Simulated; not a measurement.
# Ag3Bi3S6, r2SCAN: a self-consistent calculation at fixed positions

Program: an electronic-structure code (development build), plane waves with its own PAW datasets. The cell is a slab in vacuum. It was generated, and needn't be a real material.

## Input

Lengths are in Å, energies in eV and positions fractional. Keys for the starting density, mixing and convergence are left out.

```yaml
crystal:
  lattice:
    - [6.999956, 0.0, 0.0]
    - [0.053033, -18.863562, 0.0]
    - [0.0, 0.0, 12.487676]
  atoms:
    - { symbol: Ag, position: [0.762098, 0.97979, 0.095226] }
    - { symbol: Ag, position: [0.102567, 0.678094, 0.068327] }
    - { symbol: Ag, position: [0.417952, 0.324121, 0.079893] }
    - { symbol: Bi, position: [0.768404, 0.500411, 0.09602] }
    - { symbol: Bi, position: [0.067088, 0.173031, 0.090017] }
    - { symbol: Bi, position: [0.397018, 0.835882, 0.078678] }
    - { symbol: S, position: [0.764736, 0.250417, 0.082134] }
    - { symbol: S, position: [0.746062, 0.745072, 0.077683] }
    - { symbol: S, position: [0.090021, 0.921829, 0.097715] }
    - { symbol: S, position: [0.395747, 0.068921, 0.076796] }
    - { symbol: S, position: [0.118208, 0.405311, 0.064377] }
    - { symbol: S, position: [0.415241, 0.584302, 0.067567] }
kpoints:
  mp_grid: { grid: [3, 1, 1], shift: [0.5, 0.5, 0.0] }
magnetization:
  spin_polarized: false
scf:
  occupations: { method: gaussian, width: 0.0517 }
  lower_state_search: "off"
hamiltonian:
  pseudopotentials: { kind: paw }
  xc: r2scan
basis:
  ecutwfc: 500
```

## Result

- Free energy: -65465.8309 eV per cell, -5455.4859 eV per atom (its zero depends on the PAW datasets)
- Energy extrapolated to zero smearing: -65465.8265 eV per cell
- Valence electrons: 138
- k-points at the start of the run: 2
- Spin: not polarised

Electrons near each atom are the smooth valence density's integral over a sphere (radii in Å: Ag 1.40, Bi 1.40, S 1.32). The spheres may overlap, only waves up to 11 Å⁻¹ are summed, and the values aren't ionic charges.

| Atom | Electrons |
|---|---|
| Ag 1 | 17.77 |
| Ag 2 | 17.74 |
| Ag 3 | 17.78 |
| Bi 4 | 12.47 |
| Bi 5 | 12.54 |
| Bi 6 | 12.52 |
| S 7 | 5.05 |
| S 8 | 4.94 |
| S 9 | 5.04 |
| S 10 | 4.91 |
| S 11 | 4.96 |
| S 12 | 4.92 |

Long-wave Fourier components of the smooth valence density, as its integral over the cell times exp(-iG·r), in electrons:

| h k l | d, Å | Re | Im |
|---|---|---|---|
| 0 1 0 | 18.864 | 2.06 | 2.12 |
| 0 0 1 | 12.488 | 115 | -65.6 |
| 0 1 1 | 10.413 | 0.14 | -0.73 |
| 0 1 -1 | 10.413 | 0.87 | 5.75 |
| 0 2 0 | 9.432 | -4.62 | 5.93 |
| 0 2 1 | 7.526 | -1.84 | 4.00 |
| 0 2 -1 | 7.526 | -9.34 | 5.04 |
| 1 0 0 | 7.000 | 2.94 | -3.74 |
| 1 1 0 | 6.569 | 2.19 | 12.1 |
| 1 -1 0 | 6.557 | 0.82 | 0.34 |
| 0 3 0 | 6.288 | 15.6 | 7.93 |
| 0 0 2 | 6.244 | 59.8 | -101 |
| 1 0 1 | 6.106 | 3.50 | -6.78 |
| 1 0 -1 | 6.106 | 0.74 | -3.07 |

This state isn't known to be the ground state.
